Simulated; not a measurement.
# La4H8, a composed functional: a self-consistent calculation at fixed positions

Program: an electronic-structure code (development build), plane waves with its own PAW datasets. The cell is a known structure type with other elements put in, at an estimated volume, with no exact symmetry. It was generated, and needn't be a real material.

## Input

Lengths are in Å, energies in eV and positions fractional. Keys for the starting density, mixing and convergence are left out.

```yaml
crystal:
  lattice:
    - [6.27742592, 0.02586524, -0.02705211]
    - [0.01568315, 3.80234841, -0.02237999]
    - [-0.03105792, -0.04237434, 7.17817216]
  atoms:
    - { symbol: La, position: [0.294017, 0.172256, 0.901089] }
    - { symbol: La, position: [0.254308, 0.779713, 0.404844] }
    - { symbol: La, position: [0.794908, 0.257835, 0.614578] }
    - { symbol: La, position: [0.779755, 0.739122, 0.091147] }
    - { symbol: H, position: [0.620482, 0.234048, 0.904163] }
    - { symbol: H, position: [0.862908, 0.702272, 0.438895] }
    - { symbol: H, position: [0.123986, 0.244038, 0.573583] }
    - { symbol: H, position: [0.36095, 0.740411, 0.094091] }
    - { symbol: H, position: [0.080947, 0.258846, 0.127057] }
    - { symbol: H, position: [0.464521, 0.792896, 0.647234] }
    - { symbol: H, position: [0.551567, 0.294381, 0.293285] }
    - { symbol: H, position: [0.932506, 0.766311, 0.859973] }
kpoints:
  mp_grid: { grid: [3, 5, 3], shift: [0.0, 0.0, 0.0] }
magnetization:
  spin_polarized: false
scf:
  occupations: { method: fermi_dirac }
  lower_state_search: "off"
hamiltonian:
  pseudopotentials: { kind: paw }
  xc: { exchange: pbe, correlation: vwn5 }
basis:
  ecutwfc: 420
```

## Result

- Free energy: -25398.3650 eV per cell, -2116.5304 eV per atom (its zero depends on the PAW datasets)
- Energy extrapolated to zero smearing: -25398.2406 eV per cell
- Valence electrons: 52
- k-points at the start of the run: 23
- Spin: not polarised

Electrons near each atom are the smooth valence density's integral over a sphere (radii in Å: La 1.40, H 0.66). The spheres may overlap, only waves up to 11 Å⁻¹ are summed, and the values aren't ionic charges.

| Atom | Electrons |
|---|---|
| La 1 | 8.34 |
| La 2 | 8.27 |
| La 3 | 8.29 |
| La 4 | 8.31 |
| H 5 | 0.74 |
| H 6 | 0.72 |
| H 7 | 0.74 |
| H 8 | 0.71 |
| H 9 | 0.69 |
| H 10 | 0.69 |
| H 11 | 0.64 |
| H 12 | 0.74 |

Long-wave Fourier components of the smooth valence density, as its integral over the cell times exp(-iG·r), in electrons:

| h k l | d, Å | Re | Im |
|---|---|---|---|
| 0 0 1 | 7.178 | 0.99 | 1.23 |
| 1 0 0 | 6.277 | 1.28 | -0.16 |
| 1 0 -1 | 4.745 | -1.00 | 1.13 |
| 1 0 1 | 4.705 | -3.21 | 0.65 |
| 0 1 0 | 3.802 | 2.92 | 0.48 |
| 0 0 2 | 3.589 | 7.23 | -0.59 |
| 0 1 -1 | 3.376 | -8.75 | -1.59 |
| 0 1 1 | 3.344 | 11.0 | 1.56 |
| 1 1 0 | 3.264 | -0.66 | -3.18 |
| 1 -1 0 | 3.240 | -1.11 | -4.16 |
| 2 0 0 | 3.139 | -13.5 | 6.20 |
| 1 0 -2 | 3.127 | -11.7 | 2.07 |
| 1 0 2 | 3.104 | 13.8 | -3.66 |
| 1 1 -1 | 2.987 | -12.2 | 2.26 |

This state isn't known to be the ground state.
